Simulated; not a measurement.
# F6KVCs2, a composed functional: a self-consistent calculation at fixed positions

Program: an electronic-structure code (development build), plane waves with its own PAW datasets. The cell matches entry 1534152 of the Crystallography Open Database, at 0.964 times its volume per atom.

## Input

Lengths are in Å, energies in eV and positions fractional. Keys for the starting density, mixing and convergence are left out.

```yaml
crystal:
  lattice:
    - [0.0, 4.46853858, 4.46853858]
    - [4.46853858, 0.0, 4.46853858]
    - [4.46853858, 4.46853858, 0.0]
  atoms:
    - { symbol: F, position: [0.785, 0.215, 0.215] }
    - { symbol: F, position: [0.215, 0.785, 0.215] }
    - { symbol: F, position: [0.215, 0.785, 0.785] }
    - { symbol: F, position: [0.785, 0.215, 0.785] }
    - { symbol: F, position: [0.215, 0.215, 0.785] }
    - { symbol: F, position: [0.785, 0.785, 0.215] }
    - { symbol: K, position: [0.5, 0.5, 0.5] }
    - { symbol: V, position: [0.0, 0.0, 0.0] }
    - { symbol: Cs, position: [0.25, 0.25, 0.25] }
    - { symbol: Cs, position: [0.75, 0.75, 0.75] }
kpoints:
  mp_grid: { grid: [4, 4, 4], shift: [0.0, 0.0, 0.0] }
magnetization:
  spin_polarized: false
scf:
  occupations: { method: fermi_dirac, width: 0.0287 }
  lower_state_search: "off"
hamiltonian:
  pseudopotentials: { kind: paw }
  xc: { exchange: r2scan, correlation: pbe }
basis:
  ecutwfc: 500
```

## Result

- Free energy: -20701.8768 eV per cell, -2070.1877 eV per atom (its zero depends on the PAW datasets)
- Energy extrapolated to zero smearing: -20701.8284 eV per cell
- Valence electrons: 82
- k-points at the start of the run: 8
- Spin: not polarised

Electrons near each atom are the smooth valence density's integral over a sphere (radii in Å: F 0.96, K 1.40, V 1.40, Cs 1.40). The spheres may overlap, only waves up to 11 Å⁻¹ are summed, and the values aren't ionic charges.

| Atom | Electrons |
|---|---|
| F 1 | 6.78 |
| F 2 | 6.78 |
| F 3 | 6.78 |
| F 4 | 6.78 |
| F 5 | 6.78 |
| F 6 | 6.78 |
| K 7 | 7.91 |
| V 8 | 13.14 |
| Cs 9 | 6.71 |
| Cs 10 | 6.71 |

Long-wave Fourier components of the smooth valence density, as its integral over the cell times exp(-iG·r), in electrons:

| h k l | d, Å | Re | Im |
|---|---|---|---|
| 0 0 1 | 5.160 | 12.2 | 0.00 |
| 0 1 0 | 5.160 | 12.2 | 0.00 |
| 1 0 0 | 5.160 | 12.2 | 0.00 |
| 1 1 1 | 5.160 | 12.2 | 0.00 |
| 0 1 1 | 4.468 | 20.3 | 0.00 |
| 1 0 1 | 4.468 | 20.3 | 0.00 |
| 1 1 0 | 4.468 | 20.3 | 0.00 |
| 0 1 -1 | 3.160 | 11.1 | 0.00 |
| 1 0 -1 | 3.160 | 11.1 | 0.00 |
| 1 1 2 | 3.160 | 11.1 | 0.00 |
| 1 2 1 | 3.160 | 11.1 | 0.00 |
| 1 -1 0 | 3.160 | 11.1 | 0.00 |
| 2 1 1 | 3.160 | 11.1 | 0.00 |
| 0 1 2 | 2.695 | 1.18 | 0.00 |

This state isn't known to be the ground state.
